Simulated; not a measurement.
# Ag4Ca2, r2SCAN: a self-consistent calculation at fixed positions

Program: an electronic-structure code (development build), plane waves with its own PAW datasets. The cell is a known structure type with other elements put in, at an estimated volume. It was generated, and needn't be a real material.

## Input

Lengths are in Å, energies in eV and positions fractional. Keys for the starting density, mixing and convergence are left out.

```yaml
crystal:
  lattice:
    - [0.0, 4.129193, 4.129193]
    - [4.129193, 0.0, 4.129193]
    - [4.129193, 4.129193, 0.0]
  atoms:
    - { symbol: Ag, position: [0.625, 0.625, 0.625] }
    - { symbol: Ag, position: [0.125, 0.625, 0.625] }
    - { symbol: Ag, position: [0.625, 0.625, 0.125] }
    - { symbol: Ag, position: [0.625, 0.125, 0.625] }
    - { symbol: Ca, position: [0.0, 0.0, 0.0] }
    - { symbol: Ca, position: [0.25, 0.25, 0.25] }
kpoints:
  mp_grid: { grid: [4, 4, 4], shift: [0.0, 0.0, 0.0] }
magnetization:
  spin_polarized: false
scf:
  occupations: { method: fermi_dirac }
  lower_state_search: "off"
hamiltonian:
  pseudopotentials: { kind: paw }
  xc: r2scan
basis:
  ecutwfc: 500
```

## Result

- Free energy: -34060.3251 eV per cell, -5676.7209 eV per atom (its zero depends on the PAW datasets)
- Energy extrapolated to zero smearing: -34060.2443 eV per cell
- Valence electrons: 96
- k-points at the start of the run: 8
- Spin: not polarised

Electrons near each atom are the smooth valence density's integral over a sphere (radii in Å: Ag 1.40, Ca 1.40). The spheres may overlap, only waves up to 11 Å⁻¹ are summed, and the values aren't ionic charges.

| Atom | Electrons |
|---|---|
| Ag 1 | 18.06 |
| Ag 2 | 18.06 |
| Ag 3 | 18.06 |
| Ag 4 | 18.06 |
| Ca 5 | 8.34 |
| Ca 6 | 8.34 |

Long-wave Fourier components of the smooth valence density, as the integral over the cell of the density times exp(-iG·r), in electrons:

| h k l | d, Å | Re | Im |
|---|---|---|---|
| 0 0 1 | 4.768 | -15.2 | 15.2 |
| 0 1 0 | 4.768 | -15.2 | 15.2 |
| 1 0 0 | 4.768 | -15.2 | 15.2 |
| 1 1 1 | 4.768 | -15.2 | -15.2 |
| 0 1 -1 | 2.920 | 10.8 | 0.00 |
| 1 0 -1 | 2.920 | 10.8 | 0.00 |
| 1 1 2 | 2.920 | 10.8 | 0.00 |
| 1 -1 0 | 2.920 | 10.8 | 0.00 |
| 1 2 1 | 2.920 | 10.8 | 0.00 |
| 2 1 1 | 2.920 | 10.8 | 0.00 |
| 0 1 2 | 2.490 | 20.0 | 20.0 |
| 0 2 1 | 2.490 | 20.0 | 20.0 |
| 1 0 2 | 2.490 | 20.0 | 20.0 |
| 1 1 -1 | 2.490 | 20.0 | -20.0 |

This state isn't known to be the ground state.
